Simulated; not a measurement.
# Hf4Te4Ge4, PBE: a self-consistent calculation at fixed positions

Program: an electronic-structure code (development build), plane waves with its own PAW datasets. The cell is strained, with displaced atoms. It was generated, and needn't be a real material.

## Input

Lengths are in Å, energies in eV and positions fractional. Keys for the starting density, mixing and convergence are left out.

```yaml
crystal:
  lattice:
    - [7.829875, -0.002114, 0.004138]
    - [-0.001057, 3.921475, -0.001293]
    - [0.004544, -0.002841, 8.594137]
  atoms:
    - { symbol: Hf, position: [0.00613, 0.547952, 0.25911] }
    - { symbol: Hf, position: [0.486913, 0.541367, 0.232801] }
    - { symbol: Hf, position: [0.254, 0.000797, 0.764772] }
    - { symbol: Hf, position: [0.755968, 0.996537, 0.752352] }
    - { symbol: Te, position: [0.988813, 0.484027, 0.618665] }
    - { symbol: Te, position: [0.505125, 0.516015, 0.623386] }
    - { symbol: Te, position: [0.233785, 0.996002, 0.375192] }
    - { symbol: Te, position: [0.732574, 0.020489, 0.375562] }
    - { symbol: Ge, position: [0.973875, 0.998128, 0.991406] }
    - { symbol: Ge, position: [0.494512, 0.98027, 0.996063] }
    - { symbol: Ge, position: [0.237024, 0.509356, 0.003468] }
    - { symbol: Ge, position: [0.735511, 0.490058, 0.004419] }
kpoints:
  mp_grid: { grid: [3, 5, 2], shift: [0.0, 0.5, 0.5] }
magnetization:
  spin_polarized: false
scf:
  occupations: { method: fermi_dirac }
  lower_state_search: "off"
hamiltonian:
  pseudopotentials: { kind: paw }
  xc: pbe
basis:
  ecutwfc: 420
```

## Result

- Free energy: -107992.2775 eV per cell, -8999.3565 eV per atom (its zero depends on the PAW datasets)
- Energy extrapolated to zero smearing: -107992.2326 eV per cell
- Valence electrons: 224
- k-points at the start of the run: 15
- Spin: not polarised

Electrons near each atom are the smooth valence density's integral over a sphere (radii in Å: Hf 1.40, Te 1.40, Ge 1.40). The spheres may overlap, only waves up to 11 Å⁻¹ are summed, and the values aren't ionic charges.

| Atom | Electrons |
|---|---|
| Hf 1 | 23.93 |
| Hf 2 | 23.95 |
| Hf 3 | 23.86 |
| Hf 4 | 23.97 |
| Te 5 | 14.25 |
| Te 6 | 14.21 |
| Te 7 | 14.30 |
| Te 8 | 14.21 |
| Ge 9 | 13.01 |
| Ge 10 | 13.10 |
| Ge 11 | 13.03 |
| Ge 12 | 13.04 |

Long-wave Fourier components of the smooth valence density, as its integral over the cell times exp(-iG·r), in electrons:

| h k l | d, Å | Re | Im |
|---|---|---|---|
| 0 0 1 | 8.594 | 14.4 | -0.02 |
| 1 0 0 | 7.830 | -0.08 | 0.23 |
| 1 0 1 | 5.791 | -8.15 | -1.16 |
| 1 0 -1 | 5.785 | -0.43 | -1.65 |
| 0 0 2 | 4.297 | -35.5 | 3.08 |
| 0 1 0 | 3.921 | 1.55 | 11.8 |
| 2 0 0 | 3.915 | -0.16 | 0.87 |
| 1 0 2 | 3.769 | 3.60 | 10.5 |
| 1 0 -2 | 3.765 | -4.20 | -3.58 |
| 0 1 -1 | 3.568 | -8.09 | -44.1 |
| 0 1 1 | 3.567 | 10.9 | 48.9 |
| 2 0 1 | 3.564 | -6.82 | -41.6 |
| 2 0 -1 | 3.561 | 2.84 | 48.8 |
| 1 -1 0 | 3.507 | -2.66 | 4.67 |

This state isn't known to be the ground state.
